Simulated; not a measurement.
# Rb2I2O6Al2Ca3Si2, PBE: a self-consistent calculation at fixed positions

Program: an electronic-structure code (development build), plane waves with its own PAW datasets. The cell is a stack of two films. It was generated, and needn't be a real material.

## Input

Lengths are in Å, energies in eV and positions fractional. Keys for the starting density, mixing and convergence are left out.

```yaml
crystal:
  lattice:
    - [4.441681, -0.04595, 0.004114]
    - [-0.043041, 4.325643, -0.032368]
    - [0.016985, -0.142658, 18.657432]
  atoms:
    - { symbol: Rb, position: [0.444421, 0.30912, 0.063548] }
    - { symbol: Rb, position: [0.45846, 0.308476, 0.31836] }
    - { symbol: I, position: [0.945488, 0.808132, 0.188979] }
    - { symbol: I, position: [0.951309, 0.809446, 0.444931] }
    - { symbol: O, position: [0.945259, 0.306973, 0.189433] }
    - { symbol: O, position: [0.936741, 0.309017, 0.444092] }
    - { symbol: O, position: [0.957257, 0.79899, 0.063443] }
    - { symbol: O, position: [0.951935, 0.79917, 0.318149] }
    - { symbol: O, position: [0.450234, 0.809277, 0.190934] }
    - { symbol: O, position: [0.443421, 0.804411, 0.441707] }
    - { symbol: Al, position: [0.347952, 0.964261, 0.697906] }
    - { symbol: Al, position: [0.353425, 0.950051, 0.827442] }
    - { symbol: Ca, position: [0.858815, 0.951368, 0.929426] }
    - { symbol: Ca, position: [0.850312, 0.964687, 0.591567] }
    - { symbol: Ca, position: [0.856831, 0.466972, 0.763777] }
    - { symbol: Si, position: [0.351407, 0.454458, 0.628704] }
    - { symbol: Si, position: [0.348203, 0.465545, 0.895072] }
kpoints:
  mp_grid: { grid: [4, 4, 1], shift: [0.0, 0.0, 0.5] }
magnetization:
  spin_polarized: false
scf:
  occupations: { method: fermi_dirac }
  lower_state_search: "off"
hamiltonian:
  pseudopotentials: { kind: paw }
  xc: pbe
basis:
  ecutwfc: 420
```

## Result

- Free energy: -32754.1410 eV per cell, -1926.7142 eV per atom (its zero depends on the PAW datasets)
- Energy extrapolated to zero smearing: -32754.0387 eV per cell
- Valence electrons: 132
- k-points at the start of the run: 10
- Spin: not polarised

Electrons near each atom are the smooth valence density's integral over a sphere (radii in Å: Rb 1.40, I 1.40, O 0.95, Al 1.40, Ca 1.40, Si 1.40). The spheres may overlap, only waves up to 11 Å⁻¹ are summed, and the values aren't ionic charges.

| Atom | Electrons |
|---|---|
| Rb 1 | 7.48 |
| Rb 2 | 7.47 |
| I 3 | 14.76 |
| I 4 | 14.93 |
| O 5 | 5.55 |
| O 6 | 5.53 |
| O 7 | 5.44 |
| O 8 | 5.41 |
| O 9 | 5.51 |
| O 10 | 5.49 |
| Al 11 | 2.23 |
| Al 12 | 2.27 |
| Ca 13 | 8.45 |
| Ca 14 | 8.48 |
| Ca 15 | 8.43 |
| Si 16 | 3.19 |
| Si 17 | 3.26 |

Long-wave Fourier components of the smooth valence density, as its integral over the cell times exp(-iG·r), in electrons:

| h k l | d, Å | Re | Im |
|---|---|---|---|
| 0 0 1 | 18.656 | -6.53 | -25.9 |
| 0 0 2 | 9.328 | -0.64 | 0.19 |
| 0 0 3 | 6.219 | -17.2 | -8.65 |
| 0 0 4 | 4.664 | -1.07 | 24.5 |
| 1 0 0 | 4.441 | 31.5 | 18.8 |
| 0 1 0 | 4.325 | 12.8 | 24.2 |
| 1 0 1 | 4.322 | -7.68 | -10.9 |
| 1 0 -1 | 4.319 | -4.62 | 6.05 |
| 0 1 -1 | 4.227 | -17.0 | -0.33 |
| 0 1 1 | 4.199 | 10.7 | -11.8 |
| 1 0 2 | 4.012 | 2.22 | 0.18 |
| 1 0 -2 | 4.007 | 1.67 | 1.49 |
| 0 1 -2 | 3.946 | 11.2 | 5.55 |
| 0 1 2 | 3.901 | 11.5 | 1.16 |

This state isn't known to be the ground state.
